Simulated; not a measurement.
# FeKP3PdMn3N, PBE: a self-consistent calculation at fixed positions

Program: an electronic-structure code (development build), plane waves with its own PAW datasets. The cell is a stack of two films. It was generated, and needn't be a real material.

## Input

Lengths are in Å, energies in eV and positions fractional. Keys for the starting density, mixing and convergence are left out.

```yaml
crystal:
  lattice:
    - [4.130213, -0.009912, -0.069497]
    - [-0.009912, 4.052856, 0.026293]
    - [-0.147856, 0.055938, 8.737552]
  atoms:
    - { symbol: Fe, position: [0.655523, 0.591023, 0.138778], spin: 4.0 }
    - { symbol: K, position: [0.135388, 0.067364, 0.419643] }
    - { symbol: P, position: [0.648551, 0.084518, 0.137934] }
    - { symbol: P, position: [0.640449, 0.582046, 0.411032] }
    - { symbol: P, position: [0.120628, 0.599748, 0.132379] }
    - { symbol: Pd, position: [0.333252, 0.403945, 0.690095], spin: -1.0 }
    - { symbol: Mn, position: [0.813469, 0.404972, 0.883737], spin: 4.5 }
    - { symbol: Mn, position: [0.825614, 0.899452, 0.690606], spin: -4.5 }
    - { symbol: Mn, position: [0.321769, 0.898459, 0.89252], spin: 4.5 }
    - { symbol: "N", position: [0.820379, 0.906978, 0.891491] }
kpoints:
  mp_grid: { grid: [4, 5, 2], shift: [0.0, 0.0, 0.0] }
magnetization:
  spin_polarized: true
scf:
  occupations: { method: methfessel_paxton, width: 0.1333 }
hamiltonian:
  pseudopotentials: { kind: paw }
  xc: pbe
basis:
  ecutwfc: 420
```

## Result

- Free energy: -27335.4433 eV per cell, -2733.5443 eV per atom (its zero depends on the PAW datasets)
- Energy extrapolated to zero smearing: -27335.4431 eV per cell
- Valence electrons: 108
- k-points at the start of the run: 22
- Spin: collinear
- Total spin moment of the cell: about 2.3 μB

Electrons near each atom are the smooth valence density's integral over a sphere (radii in Å: Fe 1.40, K 1.40, P 1.39, Pd 1.40, Mn 1.40, N 1.02). The spheres may overlap, only waves up to 11 Å⁻¹ are summed, and the values aren't ionic charges. The spin moments are the program's own, from other spheres that don't overlap.

| Atom | Electrons | Spin moment, μB |
|---|---|---|
| Fe 1 | 17.33 | -0.15 |
| K 2 | 8.09 | -0.01 |
| P 3 | 5.11 | -0.03 |
| P 4 | 4.33 | -0.05 |
| P 5 | 5.14 | -0.03 |
| Pd 6 | 17.29 | 0.14 |
| Mn 7 | 14.82 | 2.57 |
| Mn 8 | 14.79 | -2.62 |
| Mn 9 | 14.64 | 2.71 |
| N 10 | 5.08 | -0.03 |

Long-wave Fourier components of the smooth valence density, as its integral over the cell times exp(-iG·r), in electrons:

| h k l | d, Å | Re | Im |
|---|---|---|---|
| 0 0 1 | 8.733 | 18.6 | 25.8 |
| 0 0 2 | 4.367 | -13.0 | -0.78 |
| 1 0 0 | 4.128 | -5.11 | 11.2 |
| 0 1 0 | 4.053 | -6.62 | 7.94 |
| 1 0 -1 | 3.782 | -11.0 | 8.51 |
| 0 1 1 | 3.694 | -2.17 | 14.6 |
| 1 0 1 | 3.685 | 0.57 | 16.0 |
| 0 1 -1 | 3.658 | -10.8 | 1.68 |
| 1 0 -2 | 3.052 | -4.68 | -12.8 |
| 0 1 2 | 2.990 | 10.5 | 14.9 |
| 0 1 -2 | 2.952 | 0.67 | -15.4 |
| 1 0 2 | 2.951 | 10.5 | 6.63 |
| 0 0 3 | 2.911 | -5.16 | -3.34 |
| 1 -1 0 | 2.899 | 17.7 | -5.45 |

This state isn't known to be the ground state.
